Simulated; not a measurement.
# K2Cu2P2O2, PBE +U with spin-orbit coupling: a self-consistent calculation at fixed positions

Program: an electronic-structure code (development build), plane waves with its own PAW datasets. The cell is a known structure type with other elements put in, then strained and with its atoms displaced. It was generated, and needn't be a real material.

## Input

Lengths are in Å, energies in eV and positions fractional. Keys for the starting density, mixing and convergence are left out.

```yaml
crystal:
  lattice:
    - [4.140888, -0.017494, 0.0242]
    - [-0.017494, 4.125484, -0.014306]
    - [0.052636, -0.031114, 9.035683]
  atoms:
    - { symbol: K, position: [0.240952, 0.234193, 0.649212] }
    - { symbol: K, position: [0.740327, 0.702223, 0.319041] }
    - { symbol: Cu, position: [0.704971, 0.220318, 0.969111], spin: 1, spin_axis: [0.00583, -0.00344, 0.99998] }
    - { symbol: Cu, position: [0.258261, 0.697026, 0.001861], spin: 1, spin_axis: [0.00583, -0.00344, 0.99998] }
    - { symbol: P, position: [0.255881, 0.238348, 0.185968] }
    - { symbol: P, position: [0.761122, 0.725451, 0.830632] }
    - { symbol: O, position: [0.760437, 0.240813, 0.513324] }
    - { symbol: O, position: [0.231774, 0.700911, 0.506201] }
kpoints:
  mp_grid: { grid: [4, 4, 2], shift: [0.5, 0.0, 0.5] }
magnetization:
  noncollinear: true
  spin_orbit: true
scf:
  occupations: { method: methfessel_paxton, width: 0.2009 }
hamiltonian:
  pseudopotentials: { kind: paw_fr }
  xc: pbe
  hubbard:
    projectors: all-electron-ortho-atomic
    sites: [{ species: Cu, l: d, u_eff: 1.17 }]
basis:
  ecutwfc: 420
```

## Result

- Free energy: -18965.7677 eV per cell, -2370.7210 eV per atom (its zero depends on the PAW datasets)
- Energy extrapolated to zero smearing: -18965.7667 eV per cell
- Valence electrons: 78
- k-points at the start of the run: 32
- Spin: spinor wavefunctions
- Total spin moment of the cell: about (1.9, -1.8, 1.2) μB

Electrons near each atom are the smooth valence density's integral over a sphere (radii in Å: K 1.40, Cu 1.40, P 1.39, O 0.95). The spheres may overlap, only waves up to 11 Å⁻¹ are summed, and the values aren't ionic charges. The spin moments are the program's own, under a smooth weight round each atom that overlaps its neighbours', so an atom can show some of a neighbour's spin and they needn't add up to the total.

| Atom | Electrons | Spin moment (x, y, z), μB |
|---|---|---|
| K 1 | 8.03 | 0.04, -0.03, 0.02 |
| K 2 | 7.92 | 0.01, -0.01, 0.01 |
| Cu 3 | 18.35 | 0.03, -0.03, 0.02 |
| Cu 4 | 18.29 | 0.03, -0.03, 0.02 |
| P 5 | 4.04 | 0.10, -0.09, 0.06 |
| P 6 | 4.22 | 0.05, -0.05, 0.03 |
| O 7 | 5.30 | 0.73, -0.68, 0.47 |
| O 8 | 5.30 | 0.72, -0.67, 0.46 |

Eigenvalues of the Hubbard occupation matrices (spin and orbital together):

- Cu 3 3d: 0.95 0.95 0.96 0.96 0.97 0.97 0.98 0.98 0.99 0.99
- Cu 4 3d: 0.95 0.95 0.96 0.96 0.96 0.97 0.98 0.98 0.99 0.99

Long-wave Fourier components of the smooth valence density, as its integral over the cell times exp(-iG·r), in electrons:

| h k l | d, Å | Re | Im |
|---|---|---|---|
| 0 0 1 | 9.035 | 20.1 | 3.01 |
| 0 0 2 | 4.518 | 32.5 | 3.70 |
| 1 0 0 | 4.141 | -4.40 | -0.61 |
| 0 1 0 | 4.125 | -5.07 | -1.13 |
| 1 0 1 | 3.781 | -3.64 | 0.43 |
| 0 1 -1 | 3.762 | -9.84 | -0.93 |
| 1 0 -1 | 3.748 | -8.53 | 0.32 |
| 0 1 1 | 3.743 | 8.24 | 3.45 |
| 1 0 2 | 3.070 | -20.7 | -5.09 |
| 0 1 -2 | 3.057 | 3.54 | -0.21 |
| 0 1 2 | 3.036 | -8.46 | -1.68 |
| 1 0 -2 | 3.035 | 13.1 | -1.12 |
| 0 0 3 | 3.012 | 24.5 | 12.6 |
| 1 -1 0 | 2.935 | -23.3 | 3.46 |

This state isn't known to be the ground state.
